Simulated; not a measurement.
# F2S2Er2, PBE: a self-consistent calculation at fixed positions

Program: an electronic-structure code (development build), plane waves with its own PAW datasets. The cell matches entry 1532174 of the Crystallography Open Database, at 1.003 times its volume per atom.

## Input

Lengths are in Å, energies in eV and positions fractional. Keys for the starting density, mixing and convergence are left out.

```yaml
crystal:
  lattice:
    - [3.75015199, 0.0, 0.0]
    - [0.0, 3.75015199, 0.0]
    - [0.0, 0.0, 6.82076976]
  atoms:
    - { symbol: F, position: [0.75, 0.25, 0.0] }
    - { symbol: F, position: [0.25, 0.75, 0.0] }
    - { symbol: S, position: [0.25, 0.25, 0.6449] }
    - { symbol: S, position: [0.75, 0.75, 0.3551] }
    - { symbol: Er, position: [0.25, 0.25, 0.22864] }
    - { symbol: Er, position: [0.75, 0.75, 0.77136] }
kpoints:
  mp_grid: { grid: [5, 5, 3], shift: [0.5, 0.5, 0.0] }
magnetization:
  spin_polarized: false
scf:
  occupations: { method: methfessel_paxton, width: 0.1323 }
  lower_state_search: "off"
hamiltonian:
  pseudopotentials: { kind: paw }
  xc: pbe
basis:
  ecutwfc: 420
```

## Result

- Free energy: -27602.5974 eV per cell, -4600.4329 eV per atom (its zero depends on the PAW datasets)
- Energy extrapolated to zero smearing: -27602.5920 eV per cell
- Valence electrons: 70
- k-points at the start of the run: 12
- Spin: not polarised

Electrons near each atom are the smooth valence density's integral over a sphere (radii in Å: F 0.96, S 1.32, Er 1.40). The spheres may overlap, only waves up to 11 Å⁻¹ are summed, and the values aren't ionic charges.

| Atom | Electrons |
|---|---|
| F 1 | 6.73 |
| F 2 | 6.73 |
| S 3 | 5.37 |
| S 4 | 5.37 |
| Er 5 | 19.93 |
| Er 6 | 19.93 |

Long-wave Fourier components of the smooth valence density, as its integral over the cell times exp(-iG·r), in electrons:

| h k l | d, Å | Re | Im |
|---|---|---|---|
| 0 0 1 | 6.821 | 12.3 | 0.00 |
| 0 0 2 | 3.410 | -20.2 | 0.00 |
| 0 1 1 | 3.286 | -25.5 | 0.00 |
| 0 1 -1 | 3.286 | 25.5 | 0.00 |
| 1 0 1 | 3.286 | -25.5 | 0.00 |
| 1 0 -1 | 3.286 | 25.5 | 0.00 |
| 1 1 0 | 2.652 | -20.5 | 0.00 |
| 1 -1 0 | 2.652 | 20.5 | 0.00 |
| 0 1 2 | 2.523 | -10.3 | 0.00 |
| 0 1 -2 | 2.523 | 10.3 | 0.00 |
| 1 0 2 | 2.523 | -10.3 | 0.00 |
| 1 0 -2 | 2.523 | 10.3 | 0.00 |
| 1 1 1 | 2.471 | 8.50 | 0.00 |
| 1 1 -1 | 2.471 | 8.50 | 0.00 |

This state isn't known to be the ground state.
